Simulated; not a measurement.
# Se8Cs2As2, PBE with spin-orbit coupling: a self-consistent calculation at fixed positions

Program: an electronic-structure code (development build), plane waves with its own PAW datasets. The cell is a known structure type with other elements put in, at an estimated volume. It was generated, and needn't be a real material.

## Input

Lengths are in Å, energies in eV and positions fractional. Keys for the starting density, mixing and convergence are left out.

```yaml
crystal:
  lattice:
    - [7.717385, 0.0, 0.0]
    - [0.0, 5.700121, 0.0]
    - [-3.708875, 0.0, 9.216804]
  atoms:
    - { symbol: Se, position: [0.5457, 0.956, 0.704] }
    - { symbol: Se, position: [0.4543, 0.456, 0.296] }
    - { symbol: Cs, position: [0.09711, 0.7934, 0.78213] }
    - { symbol: Cs, position: [0.90289, 0.2934, 0.21787] }
    - { symbol: Se, position: [0.494, 0.3642, 0.8738] }
    - { symbol: Se, position: [0.506, 0.8642, 0.1262] }
    - { symbol: As, position: [0.54168, 0.2912, 0.68915] }
    - { symbol: As, position: [0.45832, 0.7912, 0.31085] }
    - { symbol: Se, position: [0.8398, 0.315, 0.8337] }
    - { symbol: Se, position: [0.1602, 0.815, 0.1663] }
    - { symbol: Se, position: [0.2339, 0.283, 0.5867] }
    - { symbol: Se, position: [0.7661, 0.783, 0.4133] }
kpoints:
  mp_grid: { grid: [3, 3, 2], shift: [0.5, 0.5, 0.5] }
magnetization:
  noncollinear: true
  spin_orbit: true
scf:
  occupations: { method: fermi_dirac }
hamiltonian:
  pseudopotentials: { kind: paw_fr }
  xc: pbe
basis:
  ecutwfc: 420
```

## Result

- Free energy: -64807.0075 eV per cell, -5400.5840 eV per atom (its zero depends on the PAW datasets)
- Energy extrapolated to zero smearing: -64806.7890 eV per cell
- Valence electrons: 176
- k-points at the start of the run: 6
- Spin: spinor wavefunctions, with every site's spin moment under 0.01 μB

Electrons near each atom are the smooth valence density's integral over a sphere (radii in Å: Se 1.40, Cs 1.40, As 1.40). The spheres may overlap, only waves up to 11 Å⁻¹ are summed, and the values aren't ionic charges.

| Atom | Electrons |
|---|---|
| Se 1 | 15.56 |
| Se 2 | 15.56 |
| Cs 3 | 6.70 |
| Cs 4 | 6.70 |
| Se 5 | 15.27 |
| Se 6 | 15.27 |
| As 7 | 15.66 |
| As 8 | 15.66 |
| Se 9 | 15.06 |
| Se 10 | 15.06 |
| Se 11 | 15.04 |
| Se 12 | 15.04 |

Long-wave Fourier components of the smooth valence density, as its integral over the cell times exp(-iG·r), in electrons:

| h k l | d, Å | Re | Im |
|---|---|---|---|
| 0 0 1 | 9.217 | -5.54 | 0.00 |
| 1 0 0 | 7.160 | -53.9 | 0.00 |
| 1 0 -1 | 7.077 | 17.1 | 0.00 |
| 0 1 1 | 4.848 | 54.5 | -2.80 |
| 0 1 -1 | 4.848 | -54.5 | 2.80 |
| 1 0 1 | 4.845 | -8.03 | 0.00 |
| 1 0 -2 | 4.769 | 56.6 | 0.00 |
| 0 0 2 | 4.608 | -51.3 | 0.00 |
| 1 1 0 | 4.459 | 3.84 | 1.21 |
| 1 -1 0 | 4.459 | -3.84 | 1.21 |
| 1 1 -1 | 4.439 | 55.2 | -2.01 |
| 1 -1 -1 | 4.439 | -55.2 | -2.01 |
| 2 0 -1 | 3.858 | 6.81 | 0.00 |
| 1 1 1 | 3.692 | 7.47 | -17.7 |

This state isn't known to be the ground state.
